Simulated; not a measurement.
# Co2Ta2N2, PBE with spin-orbit coupling: a self-consistent calculation at fixed positions

Program: an electronic-structure code (development build), plane waves with its own PAW datasets. The cell is a known structure type with other elements put in, at an estimated volume. It was generated, and needn't be a real material.

## Input

Lengths are in Å, energies in eV and positions fractional. Keys for the starting density, mixing and convergence are left out.

```yaml
crystal:
  lattice:
    - [2.998827, 0.0, 0.0]
    - [0.0, 2.998827, 0.0]
    - [0.0, 0.0, 7.591968]
  atoms:
    - { symbol: Co, position: [0.0, 0.5, 0.9], spin: 3, spin_axis: [1.0, 0.0, 0.0] }
    - { symbol: Co, position: [0.5, 0.0, 0.1], spin: 3, spin_axis: [1.0, 0.0, 0.0] }
    - { symbol: Ta, position: [0.0, 0.5, 0.335] }
    - { symbol: Ta, position: [0.5, 0.0, 0.665] }
    - { symbol: "N", position: [0.0, 0.5, 0.617] }
    - { symbol: "N", position: [0.5, 0.0, 0.383] }
kpoints:
  mp_grid: { grid: [6, 6, 3], shift: [0.5, 0.5, 0.5] }
magnetization:
  noncollinear: true
  spin_orbit: true
scf:
  occupations: { method: gaussian, width: 0.0454 }
hamiltonian:
  pseudopotentials: { kind: paw_fr }
  xc: pbe
basis:
  ecutwfc: 420
```

## Result

- Free energy: -30933.8744 eV per cell, -5155.6457 eV per atom (its zero depends on the PAW datasets)
- Energy extrapolated to zero smearing: -30933.8733 eV per cell
- Valence electrons: 70
- k-points at the start of the run: 18
- Spin: spinor wavefunctions
- Total spin moment of the cell: about (2.9, 0.0, 0.0) μB

Electrons near each atom are the smooth valence density's integral over a sphere (radii in Å: Co 1.39, Ta 1.40, N 1.02). The spheres may overlap, only waves up to 11 Å⁻¹ are summed, and the values aren't ionic charges. The spin moments are the program's own, under a smooth weight round each atom that overlaps its neighbours', so an atom can show some of a neighbour's spin and they needn't add up to the total.

| Atom | Electrons | Spin moment (x, y, z), μB |
|---|---|---|
| Co 1 | 16.73 | 1.40, 0.00, 0.00 |
| Co 2 | 16.73 | 1.40, 0.00, 0.00 |
| Ta 3 | 11.58 | 0.01, 0.00, 0.00 |
| Ta 4 | 11.58 | 0.01, 0.00, 0.00 |
| N 5 | 5.18 | 0.05, 0.00, 0.00 |
| N 6 | 5.18 | 0.05, 0.00, 0.00 |

Long-wave Fourier components of the smooth valence density, as its integral over the cell times exp(-iG·r), in electrons:

| h k l | d, Å | Re | Im |
|---|---|---|---|
| 0 0 1 | 7.592 | 7.49 | 0.00 |
| 0 0 2 | 3.796 | 1.44 | 0.00 |
| 0 1 1 | 2.789 | 0.00 | -8.16 |
| 0 1 -1 | 2.789 | 0.00 | 8.16 |
| 1 0 1 | 2.789 | 0.00 | 8.16 |
| 1 0 -1 | 2.789 | 0.00 | -8.16 |
| 0 0 3 | 2.531 | 6.77 | 0.00 |
| 0 1 2 | 2.353 | 0.00 | -23.4 |
| 0 1 -2 | 2.353 | 0.00 | 23.4 |
| 1 0 2 | 2.353 | 0.00 | 23.4 |
| 1 0 -2 | 2.353 | 0.00 | -23.4 |
| 1 1 0 | 2.120 | -32.2 | 0.00 |
| 1 -1 0 | 2.120 | -32.2 | 0.00 |
| 1 1 1 | 2.042 | -8.75 | 0.00 |

This state isn't known to be the ground state.
